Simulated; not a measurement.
# FeKS2O8, PBE +U: a self-consistent calculation at fixed positions

Program: an electronic-structure code (development build), plane waves with its own PAW datasets. The cell matches entry 9000254 of the Crystallography Open Database, at 1.044 times its volume per atom.

## Input

Lengths are in Å, energies in eV and positions fractional. Keys for the starting density, mixing and convergence are left out.

```yaml
crystal:
  lattice:
    - [4.13479542, 2.61366546, 0.0]
    - [4.13479542, -2.61366546, 0.0]
    - [0.68253543, 0.0, -7.96141874]
  atoms:
    - { symbol: Fe, position: [0.0, 0.0, 0.0], spin: 4.0 }
    - { symbol: K, position: [0.0, 0.0, 0.5] }
    - { symbol: S, position: [0.3701, 0.3701, 0.798] }
    - { symbol: S, position: [0.6299, 0.6299, 0.202] }
    - { symbol: O, position: [0.2371, 0.2371, 0.9374] }
    - { symbol: O, position: [0.7629, 0.7629, 0.0626] }
    - { symbol: O, position: [0.3128, 0.3128, 0.6298] }
    - { symbol: O, position: [0.6872, 0.6872, 0.3702] }
    - { symbol: O, position: [0.7066, 0.2416, 0.8193] }
    - { symbol: O, position: [0.7584, 0.2934, 0.1807] }
    - { symbol: O, position: [0.2934, 0.7584, 0.1807] }
    - { symbol: O, position: [0.2416, 0.7066, 0.8193] }
kpoints:
  mp_grid: { grid: [4, 4, 3], shift: [0.0, 0.0, 0.0] }
magnetization:
  spin_polarized: true
scf:
  occupations: { method: fermi_dirac, width: 0.0377 }
  lower_state_search: "off"
hamiltonian:
  pseudopotentials: { kind: paw }
  xc: pbe
  hubbard:
    projectors: all-electron-ortho-atomic
    sites: [{ species: Fe, l: d, u: 1.88, j: 0.41 }]
basis:
  ecutwfc: 420
```

## Result

- Free energy: -12359.2897 eV per cell, -1029.9408 eV per atom (its zero depends on the PAW datasets)
- Energy extrapolated to zero smearing: -12359.2897 eV per cell
- Valence electrons: 85
- k-points at the start of the run: 17
- Spin: collinear
- Total spin moment of the cell: about 5.0 μB

Electrons near each atom are the smooth valence density's integral over a sphere (radii in Å: Fe 1.40, K 1.40, S 1.32, O 0.95). The spheres may overlap, only waves up to 11 Å⁻¹ are summed, and the values aren't ionic charges. The spin moments are the program's own, from other spheres that don't overlap.

| Atom | Electrons | Spin moment, μB |
|---|---|---|
| Fe 1 | 15.59 | 3.87 |
| K 2 | 7.81 | 0.00 |
| S 3 | 9.85 | 0.01 |
| S 4 | 9.85 | 0.01 |
| O 5 | 5.94 | 0.09 |
| O 6 | 5.94 | 0.09 |
| O 7 | 5.92 | 0.03 |
| O 8 | 5.92 | 0.03 |
| O 9 | 5.93 | 0.08 |
| O 10 | 5.93 | 0.08 |
| O 11 | 5.93 | 0.08 |
| O 12 | 5.93 | 0.08 |

Eigenvalues of the Hubbard occupation matrices (spin up; spin down):

- Fe 1 3d: 0.99 0.99 1.00 1.00 1.00; 0.09 0.14 0.14 0.25 0.25

Long-wave Fourier components of the smooth valence density, as its integral over the cell times exp(-iG·r), in electrons:

| h k l | d, Å | Re | Im |
|---|---|---|---|
| 0 0 1 | 7.961 | 22.4 | 0.00 |
| 0 1 0 | 4.414 | 9.11 | 0.00 |
| 1 0 0 | 4.414 | 9.11 | 0.00 |
| 1 1 0 | 4.120 | 20.7 | 0.00 |
| 0 0 2 | 3.981 | 6.81 | 0.00 |
| 0 1 1 | 3.938 | 23.2 | 0.00 |
| 1 0 1 | 3.938 | 23.2 | 0.00 |
| 1 1 1 | 3.793 | -6.38 | 0.00 |
| 0 1 -1 | 3.788 | -7.70 | 0.00 |
| 1 0 -1 | 3.788 | -7.70 | 0.00 |
| 1 1 -1 | 3.538 | 25.2 | 0.00 |
| 0 1 2 | 3.026 | 20.8 | 0.00 |
| 1 0 2 | 3.026 | 20.8 | 0.00 |
| 1 1 2 | 2.993 | 0.13 | 0.00 |

This state isn't known to be the ground state.
